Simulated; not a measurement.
# Sn2Lu2Hg2, a composed functional: a self-consistent calculation at fixed positions

Program: an electronic-structure code (development build), plane waves with its own PAW datasets. The cell is a known structure type with other elements put in, then strained and with its atoms displaced. It was generated, and needn't be a real material.

## Input

Lengths are in Å, energies in eV and positions fractional. Keys for the starting density, mixing and convergence are left out.

```yaml
crystal:
  lattice:
    - [4.759608, 0.002028, 0.003658]
    - [-2.378048, 4.126012, -0.002078]
    - [0.005707, -0.000449, 7.421922]
  atoms:
    - { symbol: Sn, position: [0.325058, 0.628061, 0.306534] }
    - { symbol: Sn, position: [0.688338, 0.31488, 0.786144] }
    - { symbol: Lu, position: [0.049007, 0.036179, 0.008002] }
    - { symbol: Lu, position: [0.008379, 0.048672, 0.525152] }
    - { symbol: Hg, position: [0.38676, 0.667822, 0.694418] }
    - { symbol: Hg, position: [0.667408, 0.311239, 0.198309] }
kpoints:
  mp_grid: { grid: [3, 3, 1], shift: [0, 0, 0] }
magnetization:
  spin_polarized: false
scf:
  occupations: { method: fermi_dirac, width: 0.0417 }
hamiltonian:
  pseudopotentials: { kind: paw }
  xc: { exchange: pbesol, correlation: pbesol, exx: { coeff: 0.158 } }
basis:
  ecutwfc: 420
```

## Result

The hybrid ran on the mesh above. Its free energy and density were then corrected to a 5×4×3 mesh, by adding the change that a PBEsol run showed between the two meshes.

- Free energy: -68582.0178 eV per cell, -11430.3363 eV per atom (its zero depends on the PAW datasets)
- Valence electrons: 118
- k-points at the start of the run: 5
- Spin: not polarised

Electrons near each atom are the smooth valence density's integral over a sphere (radii in Å: Sn 1.40, Lu 1.40, Hg 1.40). The spheres may overlap, only waves up to 11 Å⁻¹ are summed, and the values aren't ionic charges.

| Atom | Electrons |
|---|---|
| Sn 1 | 12.38 |
| Sn 2 | 12.40 |
| Lu 3 | 22.78 |
| Lu 4 | 22.88 |
| Hg 5 | 18.82 |
| Hg 6 | 18.74 |

Long-wave Fourier components of the smooth valence density, as its integral over the cell times exp(-iG·r), in electrons:

| h k l | d, Å | Re | Im |
|---|---|---|---|
| 0 0 1 | 7.422 | -1.72 | 2.80 |
| 0 1 0 | 4.127 | 13.9 | -13.5 |
| 1 0 0 | 4.125 | 11.1 | -3.43 |
| 1 -1 0 | 4.122 | 16.2 | 8.84 |
| 0 0 2 | 3.711 | -1.54 | -15.5 |
| 1 0 1 | 3.607 | 5.43 | 6.45 |
| 0 1 -1 | 3.607 | 11.5 | -14.3 |
| 0 1 1 | 3.607 | -6.00 | -8.50 |
| 1 -1 1 | 3.606 | -11.3 | -15.0 |
| 1 0 -1 | 3.603 | -2.56 | 8.06 |
| 1 -1 -1 | 3.601 | 8.14 | -23.3 |
| 1 0 2 | 2.760 | 49.0 | -10.1 |
| 1 -1 2 | 2.760 | 45.7 | -4.09 |
| 0 1 -2 | 2.760 | 47.2 | -0.54 |

This state isn't known to be the ground state.
